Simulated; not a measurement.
# Zr2Au, PBE: a self-consistent calculation at fixed positions

Program: an electronic-structure code (development build), plane waves with its own PAW datasets. The cell is strained, with displaced atoms. It was generated, and needn't be a real material.

## Input

Lengths are in Å, energies in eV and positions fractional. Keys for the starting density, mixing and convergence are left out.

```yaml
crystal:
  lattice:
    - [-0.005945, 3.38998, 0.000327]
    - [3.331966, -0.005945, 0.053495]
    - [1.569002, 1.691442, -6.040807]
  atoms:
    - { symbol: Zr, position: [0.313601, 0.349869, 0.320828] }
    - { symbol: Zr, position: [0.651473, 0.703207, 0.678733] }
    - { symbol: Au, position: [0.954591, 0.009791, 0.01228] }
kpoints:
  mp_grid: { grid: [6, 6, 3], shift: [0.5, 0.0, 0.0] }
magnetization:
  spin_polarized: false
scf:
  occupations: { method: cold, width: 0.1894 }
  lower_state_search: "off"
hamiltonian:
  pseudopotentials: { kind: paw }
  xc: pbe
basis:
  ecutwfc: 420
```

## Result

- Free energy: -21518.1570 eV per cell, -7172.7190 eV per atom (its zero depends on the PAW datasets)
- Energy extrapolated to zero smearing: -21518.1573 eV per cell
- Valence electrons: 43
- k-points at the start of the run: 54
- Spin: not polarised

Electrons near each atom are the smooth valence density's integral over a sphere (radii in Å: Zr 1.40, Au 1.40). The spheres may overlap, only waves up to 11 Å⁻¹ are summed, and the values aren't ionic charges.

| Atom | Electrons |
|---|---|
| Zr 1 | 9.90 |
| Zr 2 | 9.88 |
| Au 3 | 17.86 |

Long-wave Fourier components of the smooth valence density, as its integral over the cell times exp(-iG·r), in electrons:

| h k l | d, Å | Re | Im |
|---|---|---|---|
| 0 0 1 | 6.065 | 8.13 | -1.31 |
| 1 0 0 | 3.265 | 5.85 | 2.86 |
| 1 0 1 | 3.265 | 4.93 | 1.79 |
| 0 1 0 | 3.238 | 6.91 | 0.17 |
| 0 1 1 | 3.186 | 4.63 | -0.43 |
| 0 0 2 | 3.033 | 4.36 | -1.85 |
| 0 1 -1 | 2.612 | 19.8 | -1.47 |
| 1 0 -1 | 2.598 | 19.1 | 4.63 |
| 1 0 2 | 2.598 | 19.5 | 2.40 |
| 0 1 2 | 2.532 | 18.6 | -3.59 |
| 1 -1 0 | 2.380 | 16.7 | 5.42 |
| 1 1 1 | 2.372 | 17.3 | 0.85 |
| 1 -1 1 | 2.233 | 4.53 | 1.23 |
| 1 1 0 | 2.226 | 3.78 | 2.08 |

This state isn't known to be the ground state.
